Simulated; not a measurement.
# PdCrF4, r2SCAN +U: a self-consistent calculation at fixed positions

Program: an electronic-structure code (development build), plane waves with its own PAW datasets. The cell is a known structure type with other elements put in, at an estimated volume. It was generated, and needn't be a real material.

## Input

Lengths are in Å, energies in eV and positions fractional. Keys for the starting density, mixing and convergence are left out.

```yaml
crystal:
  lattice:
    - [3.40675557, 0.0, 0.0]
    - [0.0, 3.40675557, 0.0]
    - [0.0, 0.0, 5.99762346]
  atoms:
    - { symbol: Pd, position: [0.0, 0.0, 0.0] }
    - { symbol: Cr, position: [0.5, 0.5, 0.5] }
    - { symbol: F, position: [0.5, 0.0, 0.5] }
    - { symbol: F, position: [0.0, 0.5, 0.5] }
    - { symbol: F, position: [0.5, 0.5, 0.21] }
    - { symbol: F, position: [0.5, 0.5, 0.79] }
kpoints:
  mp_grid: { grid: [5, 5, 3], shift: [0.0, 0.0, 0.5] }
magnetization:
  spin_polarized: true
scf:
  occupations: { method: gaussian, width: 0.1265 }
hamiltonian:
  pseudopotentials: { kind: paw }
  xc: r2scan
  hubbard:
    projectors: all-electron-ortho-atomic
    sites: [{ species: Cr, l: d, u_eff: 2.23 }]
basis:
  ecutwfc: 500
```

## Result

- Free energy: -13604.7545 eV per cell, -2267.4591 eV per atom (its zero depends on the PAW datasets)
- Energy extrapolated to zero smearing: -13604.7455 eV per cell
- Valence electrons: 60
- k-points at the start of the run: 12
- Spin: collinear
- Total spin moment of the cell: about 2.0 μB

Electrons near each atom are the smooth valence density's integral over a sphere (radii in Å: Pd 1.40, Cr 1.40, F 0.96). The spheres may overlap, only waves up to 11 Å⁻¹ are summed, and the values aren't ionic charges. The spin moments are the program's own, from other spheres that don't overlap.

| Atom | Electrons | Spin moment, μB |
|---|---|---|
| Pd 1 | 16.70 | -0.81 |
| Cr 2 | 17.45 | 2.10 |
| F 3 | 7.01 | 0.05 |
| F 4 | 7.01 | 0.05 |
| F 5 | 6.80 | 0.00 |
| F 6 | 6.80 | 0.00 |

Eigenvalues of the Hubbard occupation matrices (spin up; spin down):

- Cr 2 3d: 0.25 0.27 0.94 0.94 0.94; 0.11 0.12 0.12 0.23 0.24

Long-wave Fourier components of the smooth valence density, as its integral over the cell times exp(-iG·r), in electrons:

| h k l | d, Å | Re | Im |
|---|---|---|---|
| 0 0 1 | 5.998 | -6.29 | 0.00 |
| 0 1 0 | 3.407 | -8.85 | 0.00 |
| 1 0 0 | 3.407 | -8.85 | 0.00 |
| 0 0 2 | 2.999 | 22.1 | 0.00 |
| 0 1 1 | 2.962 | 18.0 | 0.00 |
| 0 1 -1 | 2.962 | 18.0 | 0.00 |
| 1 0 1 | 2.962 | 18.0 | 0.00 |
| 1 0 -1 | 2.962 | 18.0 | 0.00 |
| 1 1 0 | 2.409 | 17.5 | 0.00 |
| 1 -1 0 | 2.409 | 17.5 | 0.00 |
| 0 1 2 | 2.251 | 9.28 | 0.00 |
| 0 1 -2 | 2.251 | 9.28 | 0.00 |
| 1 0 2 | 2.251 | 9.28 | 0.00 |
| 1 0 -2 | 2.251 | 9.28 | 0.00 |

This state isn't known to be the ground state.
